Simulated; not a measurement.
# ScAg, PBE0 with spin-orbit coupling: a self-consistent calculation at fixed positions

Program: an electronic-structure code (development build), plane waves with its own PAW datasets. The cell is a known structure type with other elements put in, then strained and with its atoms displaced. It was generated, and needn't be a real material.

## Input

Lengths are in Å, energies in eV and positions fractional. Keys for the starting density, mixing and convergence are left out.

```yaml
crystal:
  lattice:
    - [3.249036, 0.052542, -0.088775]
    - [0.052542, 3.385448, 0.034889]
    - [-0.088775, 0.034889, 3.281949]
  atoms:
    - { symbol: Sc, position: [0.498116, 0.473354, 0.457791] }
    - { symbol: Ag, position: [0.000892, 0.997621, 0.014212] }
kpoints:
  mp_grid: { grid: [3, 3, 3], shift: [0, 0, 0] }
magnetization:
  noncollinear: true
  spin_orbit: true
scf:
  occupations: { method: gaussian, width: 0.0378 }
hamiltonian:
  pseudopotentials: { kind: paw_fr }
  xc: pbe0
basis:
  ecutwfc: 420
```

## Result

The hybrid ran on the mesh above. Its free energy and density were then corrected to a 6×5×6 mesh, by adding the change that a PBE run showed between the two meshes.

- Free energy: -9728.4313 eV per cell, -4864.2157 eV per atom (its zero depends on the PAW datasets)
- Valence electrons: 30
- k-points at the start of the run: 14
- Spin: spinor wavefunctions, with every site's spin moment under 0.01 μB

Electrons near each atom are the smooth valence density's integral over a sphere (radii in Å: Sc 1.40, Ag 1.40). The spheres may overlap, only waves up to 11 Å⁻¹ are summed, and the values aren't ionic charges.

| Atom | Electrons |
|---|---|
| Sc 1 | 9.56 |
| Ag 2 | 18.35 |

Long-wave Fourier components of the smooth valence density, as its integral over the cell times exp(-iG·r), in electrons:

| h k l | d, Å | Re | Im |
|---|---|---|---|
| 0 1 0 | 3.384 | 6.89 | -0.95 |
| 0 0 1 | 3.278 | 6.92 | -2.99 |
| 1 0 0 | 3.244 | 6.72 | -0.16 |
| 0 1 1 | 2.381 | 14.7 | 1.32 |
| 1 1 0 | 2.381 | 15.1 | 0.98 |
| 1 0 -1 | 2.372 | 15.0 | -0.39 |
| 0 1 -1 | 2.329 | 14.8 | 0.57 |
| 1 -1 0 | 2.304 | 14.6 | -0.95 |
| 1 0 1 | 2.245 | 14.1 | 0.36 |
| 1 1 -1 | 1.949 | 3.96 | 1.12 |
| 1 -1 -1 | 1.935 | 4.26 | 2.15 |
| 1 1 1 | 1.904 | 4.19 | -2.26 |
| 1 -1 1 | 1.839 | 3.63 | -1.20 |
| 0 2 0 | 1.692 | 9.25 | 1.19 |

This state isn't known to be the ground state.
